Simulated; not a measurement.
# Yb2Ni2, r2SCAN: a self-consistent calculation at fixed positions

Program: an electronic-structure code (development build), plane waves with its own PAW datasets. The cell is a known structure type with other elements put in, at an estimated volume. It was generated, and needn't be a real material.

## Input

Lengths are in Å, energies in eV and positions fractional. Keys for the starting density, mixing and convergence are left out.

```yaml
crystal:
  lattice:
    - [3.595845, 0.0, 0.0]
    - [1.797922, -4.932627, 0.0]
    - [0.0, 0.0, -4.017486]
  atoms:
    - { symbol: Yb, position: [0.14, 0.72, 0.75] }
    - { symbol: Yb, position: [0.86, 0.28, 0.25] }
    - { symbol: Ni, position: [0.428, 0.144, 0.75] }
    - { symbol: Ni, position: [0.572, 0.856, 0.25] }
kpoints:
  mp_grid: { grid: [5, 4, 5], shift: [0.5, 0.0, 0.5] }
magnetization:
  spin_polarized: false
scf:
  occupations: { method: fermi_dirac, width: 0.1371 }
  lower_state_search: standard
hamiltonian:
  pseudopotentials: { kind: paw }
  xc: r2scan
basis:
  ecutwfc: 500
```

## Result

- Free energy: -39303.3019 eV per cell, -9825.8255 eV per atom (its zero depends on the PAW datasets)
- Energy extrapolated to zero smearing: -39303.0665 eV per cell
- Valence electrons: 84
- k-points at the start of the run: 33
- Spin: not polarised

Electrons near each atom are the smooth valence density's integral over a sphere (radii in Å: Yb 1.40, Ni 1.38). The spheres may overlap, only waves up to 11 Å⁻¹ are summed, and the values aren't ionic charges.

| Atom | Electrons |
|---|---|
| Yb 1 | 22.19 |
| Yb 2 | 22.19 |
| Ni 3 | 17.84 |
| Ni 4 | 17.84 |

Long-wave Fourier components of the smooth valence density, as the integral over the cell of the density times exp(-iG·r), in electrons:

| h k l | d, Å | Re | Im |
|---|---|---|---|
| 0 1 0 | 4.933 | 12.3 | 0.00 |
| 1 0 0 | 3.378 | -3.58 | 0.00 |
| 1 1 0 | 3.378 | -3.58 | 0.00 |
| 0 1 1 | 3.115 | -11.1 | 0.00 |
| 0 1 -1 | 3.115 | 11.1 | 0.00 |
| 1 0 1 | 2.586 | 34.0 | 0.00 |
| 1 0 -1 | 2.586 | -34.0 | 0.00 |
| 1 1 1 | 2.586 | -34.0 | 0.00 |
| 1 1 -1 | 2.586 | 34.0 | 0.00 |
| 0 2 0 | 2.466 | -32.6 | 0.00 |
| 1 2 0 | 2.427 | -30.0 | 0.00 |
| 1 -1 0 | 2.427 | -30.0 | 0.00 |
| 0 2 1 | 2.102 | 30.4 | 0.00 |
| 0 2 -1 | 2.102 | -30.4 | 0.00 |

This state isn't known to be the ground state. Spin polarisation was switched off, and a magnetic state may lie much lower.
